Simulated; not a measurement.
# Th2Sb2, a composed functional: a self-consistent calculation at fixed positions

Program: an electronic-structure code (development build), plane waves with its own PAW datasets. The cell is a known structure type with other elements put in, at an estimated volume. It was generated, and needn't be a real material.

## Input

Lengths are in Å, energies in eV and positions fractional. Keys for the starting density, mixing and convergence are left out.

```yaml
crystal:
  lattice:
    - [5.229311, 0.0, 0.0]
    - [0.0, 5.229311, 0.0]
    - [0.0, 0.0, 4.38767]
  atoms:
    - { symbol: Th, position: [0.0, 0.5, 0.5] }
    - { symbol: Th, position: [0.5, 0.0, 0.5] }
    - { symbol: Sb, position: [0.0, 0.0, 0.0] }
    - { symbol: Sb, position: [0.5, 0.5, 0.0] }
kpoints:
  mp_grid: { grid: [2, 2, 3], shift: [0, 0, 0] }
magnetization:
  spin_polarized: false
scf:
  occupations: { method: fermi_dirac }
hamiltonian:
  pseudopotentials: { kind: paw }
  xc:
    exchange: pbe
    correlation: pbe
    exx: { coeff: 0.453, omega: 0.177 }
basis:
  ecutwfc: 420
```

## Result

The hybrid ran on the mesh above. Its free energy and density were then corrected to a 4×4×4 mesh, by adding the change that a PBE run showed between the two meshes.

- Free energy: -39463.9770 eV per cell, -9865.9942 eV per atom (its zero depends on the PAW datasets)
- Valence electrons: 54
- k-points at the start of the run: 6
- Spin: not polarised

Electrons near each atom are the smooth valence density's integral over a sphere (radii in Å: Th 1.40, Sb 1.40). The spheres may overlap, only waves up to 11 Å⁻¹ are summed, and the values aren't ionic charges.

| Atom | Electrons |
|---|---|
| Th 1 | 8.38 |
| Th 2 | 8.38 |
| Sb 3 | 13.20 |
| Sb 4 | 13.20 |

Long-wave Fourier components of the smooth valence density, as its integral over the cell times exp(-iG·r), in electrons:

| h k l | d, Å | Re | Im |
|---|---|---|---|
| 0 0 1 | 4.388 | 9.62 | 0.00 |
| 1 1 0 | 3.698 | 10.3 | 0.00 |
| 1 -1 0 | 3.698 | 10.3 | 0.00 |
| 1 1 1 | 2.828 | 23.3 | 0.00 |
| 1 1 -1 | 2.828 | 23.3 | 0.00 |
| 1 -1 1 | 2.828 | 23.3 | 0.00 |
| 1 -1 -1 | 2.828 | 23.3 | 0.00 |
| 0 2 0 | 2.615 | 20.9 | 0.00 |
| 2 0 0 | 2.615 | 20.9 | 0.00 |
| 0 2 1 | 2.246 | 9.95 | 0.00 |
| 0 2 -1 | 2.246 | 9.95 | 0.00 |
| 2 0 1 | 2.246 | 9.95 | 0.00 |
| 2 0 -1 | 2.246 | 9.95 | 0.00 |
| 0 0 2 | 2.194 | 16.2 | 0.00 |

This state isn't known to be the ground state.
